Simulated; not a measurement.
# Ge2La2Co2, a composed functional: a self-consistent calculation at fixed positions

Program: an electronic-structure code (development build), plane waves with its own PAW datasets. The cell is a known structure type with other elements put in, at an estimated volume. It was generated, and needn't be a real material.

## Input

Lengths are in Å, energies in eV and positions fractional. Keys for the starting density, mixing and convergence are left out.

```yaml
crystal:
  lattice:
    - [4.173703, 0.0, 0.0]
    - [0.0, 4.173703, 0.0]
    - [0.0, 0.0, 6.840235]
  atoms:
    - { symbol: Ge, position: [0.0, 0.5, 0.81] }
    - { symbol: Ge, position: [0.5, 0.0, 0.19] }
    - { symbol: La, position: [0.0, 0.5, 0.31] }
    - { symbol: La, position: [0.5, 0.0, 0.69] }
    - { symbol: Co, position: [0.0, 0.0, 0.0] }
    - { symbol: Co, position: [0.5, 0.5, 0.0] }
kpoints:
  mp_grid: { grid: [3, 3, 2], shift: [0, 0, 0] }
magnetization:
  spin_polarized: false
scf:
  occupations: { method: cold, width: 0.2728 }
hamiltonian:
  pseudopotentials: { kind: paw }
  xc: { exchange: pbe, correlation: pbe, exx: { coeff: 0.099 } }
basis:
  ecutwfc: 420
```

## Result

The hybrid ran on the mesh above. Its free energy and density were then corrected to a 4×4×3 mesh, by adding the change that a PBE run showed between the two meshes.

- Free energy: -31347.1515 eV per cell, -5224.5253 eV per atom (its zero depends on the PAW datasets)
- Valence electrons: 84
- k-points at the start of the run: 6
- Spin: not polarised

Electrons near each atom are the smooth valence density's integral over a sphere (radii in Å: Ge 1.40, La 1.40, Co 1.39). The spheres may overlap, only waves up to 11 Å⁻¹ are summed, and the values aren't ionic charges.

| Atom | Electrons |
|---|---|
| Ge 1 | 13.28 |
| Ge 2 | 13.28 |
| La 3 | 8.28 |
| La 4 | 8.28 |
| Co 5 | 16.93 |
| Co 6 | 16.93 |

Long-wave Fourier components of the smooth valence density, as its integral over the cell times exp(-iG·r), in electrons:

| h k l | d, Å | Re | Im |
|---|---|---|---|
| 0 0 1 | 6.840 | 35.0 | 0.00 |
| 0 1 1 | 3.563 | 0.00 | -10.1 |
| 0 1 -1 | 3.563 | 0.00 | 10.1 |
| 1 0 1 | 3.563 | 0.00 | 10.1 |
| 1 0 -1 | 3.563 | 0.00 | -10.1 |
| 0 0 2 | 3.420 | 4.12 | 0.00 |
| 1 1 0 | 2.951 | -1.81 | 0.00 |
| 1 -1 0 | 2.951 | -1.81 | 0.00 |
| 1 1 1 | 2.710 | 19.7 | 0.00 |
| 1 1 -1 | 2.710 | 19.7 | 0.00 |
| 1 -1 1 | 2.710 | 19.7 | 0.00 |
| 1 -1 -1 | 2.710 | 19.7 | 0.00 |
| 0 1 2 | 2.645 | 0.00 | -16.4 |
| 0 1 -2 | 2.645 | 0.00 | 16.4 |

This state isn't known to be the ground state.
